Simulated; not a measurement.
# Ge3O4F3C, r2SCAN: a self-consistent calculation at fixed positions

Program: an electronic-structure code (development build), plane waves with its own PAW datasets. The cell is a known structure type with other elements put in, at an estimated volume. It was generated, and needn't be a real material.

## Input

Lengths are in Å, energies in eV and positions fractional. Keys for the starting density, mixing and convergence are left out.

```yaml
crystal:
  lattice:
    - [5.456919, 3.15055, 1.437399]
    - [-5.456919, 3.15055, 1.437399]
    - [0.0, -6.301109, 1.437399]
  atoms:
    - { symbol: Ge, position: [0.6333, 0.6295, 0.2732] }
    - { symbol: Ge, position: [0.2732, 0.6333, 0.6295] }
    - { symbol: Ge, position: [0.6295, 0.2732, 0.6333] }
    - { symbol: O, position: [0.183, 0.181, 0.978] }
    - { symbol: O, position: [0.978, 0.183, 0.181] }
    - { symbol: O, position: [0.181, 0.978, 0.183] }
    - { symbol: F, position: [0.363, 0.488, 0.824] }
    - { symbol: F, position: [0.824, 0.363, 0.488] }
    - { symbol: F, position: [0.488, 0.824, 0.363] }
    - { symbol: O, position: [0.648, 0.648, 0.648] }
    - { symbol: C, position: [0.0, 0.0, 0.0] }
kpoints:
  mp_grid: { grid: [5, 5, 5], shift: [0.5, 0.5, 0.5] }
magnetization:
  spin_polarized: false
scf:
  occupations: { method: fermi_dirac }
  lower_state_search: "off"
hamiltonian:
  pseudopotentials: { kind: paw }
  xc: r2scan
basis:
  ecutwfc: 500
```

## Result

- Free energy: -17859.5474 eV per cell, -1623.5952 eV per atom (its zero depends on the PAW datasets)
- Energy extrapolated to zero smearing: -17859.4529 eV per cell
- Valence electrons: 91
- k-points at the start of the run: 23
- Spin: not polarised

Electrons near each atom are the smooth valence density's integral over a sphere (radii in Å: Ge 1.40, O 0.95, F 0.96, C 1.06). The spheres may overlap, only waves up to 11 Å⁻¹ are summed, and the values aren't ionic charges.

| Atom | Electrons |
|---|---|
| Ge 1 | 12.88 |
| Ge 2 | 12.88 |
| Ge 3 | 12.88 |
| O 4 | 5.88 |
| O 5 | 5.88 |
| O 6 | 5.88 |
| F 7 | 6.75 |
| F 8 | 6.75 |
| F 9 | 6.75 |
| O 10 | 5.73 |
| C 11 | 5.35 |

Long-wave Fourier components of the smooth valence density, as its integral over the cell times exp(-iG·r), in electrons:

| h k l | d, Å | Re | Im |
|---|---|---|---|
| 0 1 -1 | 5.457 | 9.12 | 8.01 |
| 1 0 -1 | 5.457 | 9.12 | -8.01 |
| 1 -1 0 | 5.457 | 9.12 | 8.01 |
| 1 0 0 | 3.923 | -14.6 | 1.13 |
| 0 0 1 | 3.923 | -14.6 | 1.13 |
| 0 1 0 | 3.923 | -14.6 | 1.13 |
| 1 1 -1 | 3.185 | 20.8 | -10.8 |
| 1 -1 1 | 3.185 | 20.8 | -10.8 |
| 1 -1 -1 | 3.185 | 20.8 | 10.8 |
| 2 -1 -1 | 3.151 | -10.8 | -23.1 |
| 1 1 -2 | 3.151 | -10.8 | 23.1 |
| 1 -2 1 | 3.151 | -10.8 | 23.1 |
| 0 1 -2 | 2.751 | 12.0 | -14.2 |
| 2 0 -1 | 2.751 | 12.0 | 14.2 |

This state isn't known to be the ground state.
